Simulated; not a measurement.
# O6Sb2In2, r2SCAN: a self-consistent calculation at fixed positions

Program: an electronic-structure code (development build), plane waves with its own PAW datasets. The cell is a known structure type with other elements put in, at an estimated volume. It was generated, and needn't be a real material.

## Input

Lengths are in Å, energies in eV and positions fractional. Keys for the starting density, mixing and convergence are left out.

```yaml
crystal:
  lattice:
    - [1.757678, 3.044382, 0.0]
    - [-1.757678, 3.044382, 0.0]
    - [0.0, 0.0, 12.785909]
  atoms:
    - { symbol: O, position: [0.3333, 0.3334, 0.0861] }
    - { symbol: O, position: [0.6666, 0.6667, 0.5861] }
    - { symbol: O, position: [0.3333, 0.3334, 0.4139] }
    - { symbol: O, position: [0.6667, 0.6667, 0.9139] }
    - { symbol: O, position: [0.0, 0.0, 0.25] }
    - { symbol: O, position: [0.0, 0.0, 0.75] }
    - { symbol: Sb, position: [0.3333, 0.3334, 0.25] }
    - { symbol: Sb, position: [0.6666, 0.6667, 0.75] }
    - { symbol: In, position: [0.0, 0.0, 0.0] }
    - { symbol: In, position: [0.0, 0.0, 0.5] }
kpoints:
  mp_grid: { grid: [6, 6, 2], shift: [0.0, 0.0, 0.5] }
magnetization:
  spin_polarized: false
scf:
  occupations: { method: gaussian, width: 0.1154 }
  lower_state_search: "off"
hamiltonian:
  pseudopotentials: { kind: paw }
  xc: r2scan
basis:
  ecutwfc: 500
```

## Result

- Free energy: -27629.1486 eV per cell, -2762.9149 eV per atom (its zero depends on the PAW datasets)
- Energy extrapolated to zero smearing: -27629.1376 eV per cell
- Valence electrons: 92
- k-points at the start of the run: 36
- Spin: not polarised

Electrons near each atom are the smooth valence density's integral over a sphere (radii in Å: O 0.95, Sb 1.40, In 1.40). The spheres may overlap, only waves up to 11 Å⁻¹ are summed, and the values aren't ionic charges.

| Atom | Electrons |
|---|---|
| O 1 | 5.69 |
| O 2 | 5.69 |
| O 3 | 5.69 |
| O 4 | 5.69 |
| O 5 | 5.84 |
| O 6 | 5.84 |
| Sb 7 | 13.54 |
| Sb 8 | 13.54 |
| In 9 | 11.28 |
| In 10 | 11.28 |

Long-wave Fourier components of the smooth valence density, as its integral over the cell times exp(-iG·r), in electrons:

| h k l | d, Å | Re | Im |
|---|---|---|---|
| 0 0 2 | 6.393 | -4.12 | 0.00 |
| 0 0 4 | 3.196 | 33.2 | 0.00 |
| 0 1 0 | 3.044 | 6.24 | 0.01 |
| 1 0 0 | 3.044 | 6.24 | 0.00 |
| 1 1 0 | 3.044 | 6.24 | 0.00 |
| 0 1 1 | 2.962 | -23.1 | 0.01 |
| 0 1 -1 | 2.962 | 23.1 | -0.01 |
| 1 0 1 | 2.962 | -23.1 | 0.00 |
| 1 0 -1 | 2.962 | 23.1 | 0.01 |
| 1 1 1 | 2.962 | 23.1 | 0.00 |
| 1 1 -1 | 2.962 | -23.1 | 0.00 |
| 0 1 2 | 2.749 | 9.60 | 0.00 |
| 0 1 -2 | 2.749 | 9.60 | 0.00 |
| 1 0 2 | 2.749 | 9.60 | 0.00 |

This state isn't known to be the ground state.
